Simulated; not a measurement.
# Ge2Be2Na2, r2SCAN: a self-consistent calculation at fixed positions

Program: an electronic-structure code (development build), plane waves with its own PAW datasets. The cell is a known structure type with other elements put in, at an estimated volume. It was generated, and needn't be a real material.

## Input

Lengths are in Å, energies in eV and positions fractional. Keys for the starting density, mixing and convergence are left out.

```yaml
crystal:
  lattice:
    - [3.864126, 0.0, 0.0]
    - [-1.932063, 3.346432, 0.0]
    - [0.0, 0.0, 8.690553]
  atoms:
    - { symbol: Ge, position: [0.3333, 0.6667, 0.25] }
    - { symbol: Ge, position: [0.6666, 0.3333, 0.75] }
    - { symbol: Be, position: [0.3333, 0.6667, 0.75] }
    - { symbol: Be, position: [0.6666, 0.3333, 0.25] }
    - { symbol: Na, position: [0.0, 0.0, 0.0] }
    - { symbol: Na, position: [0.0, 0.0, 0.5] }
kpoints:
  mp_grid: { grid: [5, 5, 2], shift: [0.0, 0.0, 0.0] }
magnetization:
  spin_polarized: false
scf:
  occupations: { method: fermi_dirac }
  lower_state_search: "off"
hamiltonian:
  pseudopotentials: { kind: paw }
  xc: r2scan
basis:
  ecutwfc: 500
```

## Result

- Free energy: -11769.1752 eV per cell, -1961.5292 eV per atom (its zero depends on the PAW datasets)
- Energy extrapolated to zero smearing: -11769.1266 eV per cell
- Valence electrons: 50
- k-points at the start of the run: 18
- Spin: not polarised

Electrons near each atom are the smooth valence density's integral over a sphere (radii in Å: Ge 1.40, Be 1.31, Na 1.40). The spheres may overlap, only waves up to 11 Å⁻¹ are summed, and the values aren't ionic charges.

| Atom | Electrons |
|---|---|
| Ge 1 | 13.06 |
| Ge 2 | 13.06 |
| Be 3 | 1.94 |
| Be 4 | 1.94 |
| Na 5 | 8.34 |
| Na 6 | 8.34 |

Long-wave Fourier components of the smooth valence density, as its integral over the cell times exp(-iG·r), in electrons:

| h k l | d, Å | Re | Im |
|---|---|---|---|
| 0 0 2 | 4.345 | -10.3 | 0.00 |
| 0 1 0 | 3.346 | 2.91 | 0.00 |
| 1 0 0 | 3.346 | 2.91 | 0.00 |
| 1 -1 0 | 3.346 | 2.91 | 0.00 |
| 0 1 1 | 3.123 | 16.1 | 0.00 |
| 0 1 -1 | 3.123 | -16.1 | 0.00 |
| 1 0 1 | 3.123 | -16.1 | -0.01 |
| 1 0 -1 | 3.123 | 16.1 | 0.01 |
| 1 -1 1 | 3.123 | 16.1 | 0.01 |
| 1 -1 -1 | 3.123 | -16.1 | -0.01 |
| 0 1 2 | 2.651 | 21.9 | 0.00 |
| 0 1 -2 | 2.651 | 21.9 | 0.00 |
| 1 0 2 | 2.651 | 21.9 | 0.00 |
| 1 0 -2 | 2.651 | 21.9 | 0.00 |

This state isn't known to be the ground state.
